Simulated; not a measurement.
# Hg3Y, PBE: a self-consistent calculation at fixed positions

Program: an electronic-structure code (development build), plane waves with its own PAW datasets. The cell is a known structure type with other elements put in, at an estimated volume. It was generated, and needn't be a real material.

## Input

Lengths are in Å, energies in eV and positions fractional. Keys for the starting density, mixing and convergence are left out.

```yaml
crystal:
  lattice:
    - [4.506037, 0.0, 0.0]
    - [0.0, 4.506037, 0.0]
    - [0.0, 0.0, 4.506037]
  atoms:
    - { symbol: Hg, position: [0.0, 0.5, 0.5] }
    - { symbol: Hg, position: [0.5, 0.0, 0.5] }
    - { symbol: Hg, position: [0.5, 0.5, 0.0] }
    - { symbol: "Y", position: [0.0, 0.0, 0.0] }
kpoints:
  mp_grid: { grid: [4, 4, 4], shift: [0.5, 0.5, 0.5] }
magnetization:
  spin_polarized: false
scf:
  occupations: { method: fermi_dirac }
  lower_state_search: "off"
hamiltonian:
  pseudopotentials: { kind: paw }
  xc: pbe
basis:
  ecutwfc: 420
```

## Result

- Free energy: -45290.4781 eV per cell, -11322.6195 eV per atom (its zero depends on the PAW datasets)
- Energy extrapolated to zero smearing: -45290.4312 eV per cell
- Valence electrons: 71
- k-points at the start of the run: 4
- Spin: not polarised

Electrons near each atom are the smooth valence density's integral over a sphere (radii in Å: Hg 1.40, Y 1.40). The spheres may overlap, only waves up to 11 Å⁻¹ are summed, and the values aren't ionic charges.

| Atom | Electrons |
|---|---|
| Hg 1 | 18.64 |
| Hg 2 | 18.64 |
| Hg 3 | 18.64 |
| Y 4 | 8.84 |

Long-wave Fourier components of the smooth valence density, as the integral over the cell of the density times exp(-iG·r), in electrons:

| h k l | d, Å | Re | Im |
|---|---|---|---|
| 0 0 1 | 4.506 | -8.51 | 0.00 |
| 0 1 0 | 4.506 | -8.51 | 0.00 |
| 1 0 0 | 4.506 | -8.51 | 0.00 |
| 0 1 1 | 3.186 | -7.58 | 0.00 |
| 0 1 -1 | 3.186 | -7.58 | 0.00 |
| 1 0 1 | 3.186 | -7.58 | 0.00 |
| 1 0 -1 | 3.186 | -7.58 | 0.00 |
| 1 1 0 | 3.186 | -7.58 | 0.00 |
| 1 -1 0 | 3.186 | -7.58 | 0.00 |
| 1 1 1 | 2.602 | 37.1 | 0.00 |
| 1 1 -1 | 2.602 | 37.1 | 0.00 |
| 1 -1 1 | 2.602 | 37.1 | 0.00 |
| 1 -1 -1 | 2.602 | 37.1 | 0.00 |
| 0 0 2 | 2.253 | 31.1 | 0.00 |

This state isn't known to be the ground state.
